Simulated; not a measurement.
# TeK2Br6, r2SCAN: a self-consistent calculation at fixed positions

Program: an electronic-structure code (development build), plane waves with its own PAW datasets. The cell is a slab in vacuum. It was generated, and needn't be a real material.

## Input

Lengths are in Å, energies in eV and positions fractional. Keys for the starting density, mixing and convergence are left out.

```yaml
crystal:
  lattice:
    - [7.728892, 0.0, 0.0]
    - [3.884769, 6.686018, 0.0]
    - [0.0, 0.0, 20.2868692]
  atoms:
    - { symbol: Te, position: [0.845634, 0.814326, 0.49778061] }
    - { symbol: K, position: [0.490317, 0.512826, 0.58100977] }
    - { symbol: K, position: [0.170286, 0.153457, 0.42129644] }
    - { symbol: Br, position: [0.98832, 0.520856, 0.57896154] }
    - { symbol: Br, position: [0.668474, 0.157116, 0.42303142] }
    - { symbol: Br, position: [0.011258, 0.992519, 0.57771346] }
    - { symbol: Br, position: [0.482791, 0.999857, 0.57688708] }
    - { symbol: Br, position: [0.664023, 0.672748, 0.41899023] }
    - { symbol: Br, position: [0.166311, 0.675744, 0.42437092] }
kpoints:
  mp_grid: { grid: [3, 3, 1], shift: [0.5, 0.5, 0.0] }
magnetization:
  spin_polarized: false
scf:
  occupations: { method: fermi_dirac }
  lower_state_search: "off"
hamiltonian:
  pseudopotentials: { kind: paw }
  xc: r2scan
efield:
  axis: 3
  dipole_correction: true
  amplitude: -0.216
basis:
  ecutwfc: 500
```

## Result

- Free energy: -26846.3512 eV per cell, -2982.9279 eV per atom (its zero depends on the PAW datasets)
- Energy extrapolated to zero smearing: -26846.3512 eV per cell
- Valence electrons: 76
- k-points at the start of the run: 5
- Spin: not polarised

Electrons near each atom are the smooth valence density's integral over a sphere (radii in Å: Te 1.40, K 1.40, Br 1.40). The spheres may overlap, only waves up to 11 Å⁻¹ are summed, and the values aren't ionic charges.

| Atom | Electrons |
|---|---|
| Te 1 | 13.80 |
| K 2 | 7.76 |
| K 3 | 7.76 |
| Br 4 | 6.10 |
| Br 5 | 6.06 |
| Br 6 | 6.04 |
| Br 7 | 6.04 |
| Br 8 | 6.05 |
| Br 9 | 6.07 |

Long-wave Fourier components of the smooth valence density, as the integral over the cell of the density times exp(-iG·r), in electrons:

| h k l | d, Å | Re | Im |
|---|---|---|---|
| 0 0 1 | 20.287 | -67.7 | -0.02 |
| 0 0 2 | 10.143 | 45.8 | 0.15 |
| 0 0 3 | 6.762 | -18.6 | -0.44 |
| 1 1 0 | 6.700 | -6.29 | 9.58 |
| 0 1 0 | 6.686 | 6.29 | 13.8 |
| 1 0 0 | 6.683 | 6.80 | 8.95 |
| 1 1 1 | 6.362 | 5.83 | -8.44 |
| 1 1 -1 | 6.362 | 6.73 | -11.0 |
| 0 1 1 | 6.350 | -7.04 | -15.2 |
| 0 1 -1 | 6.350 | -5.26 | -11.5 |
| 1 0 1 | 6.347 | -6.70 | -10.1 |
| 1 0 -1 | 6.347 | -6.99 | -7.87 |
| 1 1 2 | 5.591 | -5.52 | 7.81 |
| 1 1 -2 | 5.591 | -7.04 | 12.3 |

This state isn't known to be the ground state.
